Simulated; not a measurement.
# Ru2LaSi2, a composed functional: a self-consistent calculation at fixed positions

Program: an electronic-structure code (development build), plane waves with its own PAW datasets. The cell is a known structure type with other elements put in, at an estimated volume. It was generated, and needn't be a real material.

## Input

Lengths are in Å, energies in eV and positions fractional. Keys for the starting density, mixing and convergence are left out.

```yaml
crystal:
  lattice:
    - [0.0, 4.149528, 0.0]
    - [4.149528, 0.0, 0.0]
    - [2.074764, 2.074764, -4.903988]
  atoms:
    - { symbol: Ru, position: [0.75, 0.25, 0.5] }
    - { symbol: Ru, position: [0.25, 0.75, 0.5] }
    - { symbol: La, position: [0.0, 0.0, 0.0] }
    - { symbol: Si, position: [0.375, 0.375, 0.25] }
    - { symbol: Si, position: [0.625, 0.625, 0.75] }
kpoints:
  mp_grid: { grid: [5, 5, 4], shift: [0.0, 0.0, 0.5] }
magnetization:
  spin_polarized: false
scf:
  occupations: { method: gaussian, width: 0.0107 }
  lower_state_search: "off"
hamiltonian:
  pseudopotentials: { kind: paw }
  xc:
    exchange: { pbe: { weight: 1.0, kappa: 0.949, mu: 0.1821 } }
    correlation: pbe
basis:
  ecutwfc: 420
```

## Result

- Free energy: -19185.7436 eV per cell, -3837.1487 eV per atom (its zero depends on the PAW datasets)
- Energy extrapolated to zero smearing: -19185.7435 eV per cell
- Valence electrons: 51
- k-points at the start of the run: 30
- Spin: not polarised

Electrons near each atom are the smooth valence density's integral over a sphere (radii in Å: Ru 1.40, La 1.40, Si 1.40). The spheres may overlap, only waves up to 11 Å⁻¹ are summed, and the values aren't ionic charges.

| Atom | Electrons |
|---|---|
| Ru 1 | 15.43 |
| Ru 2 | 15.43 |
| La 3 | 8.30 |
| Si 4 | 3.95 |
| Si 5 | 3.95 |

Long-wave Fourier components of the smooth valence density, as its integral over the cell times exp(-iG·r), in electrons:

| h k l | d, Å | Re | Im |
|---|---|---|---|
| 0 0 1 | 4.904 | -19.1 | 0.00 |
| 0 1 0 | 3.822 | 3.10 | 0.00 |
| 0 1 1 | 3.822 | 3.10 | 0.00 |
| 1 0 0 | 3.822 | 3.10 | 0.00 |
| 1 0 1 | 3.822 | 3.10 | 0.00 |
| 1 1 1 | 2.934 | -13.0 | 0.00 |
| 1 -1 0 | 2.934 | -13.1 | 0.00 |
| 0 1 2 | 2.568 | 3.83 | 0.00 |
| 0 1 -1 | 2.568 | 3.83 | 0.00 |
| 1 0 2 | 2.568 | 3.83 | 0.00 |
| 1 0 -1 | 2.568 | 3.83 | 0.00 |
| 1 1 0 | 2.518 | 18.8 | 0.00 |
| 1 1 2 | 2.518 | 18.8 | 0.00 |
| 1 -1 1 | 2.518 | 18.8 | 0.00 |

This state isn't known to be the ground state.
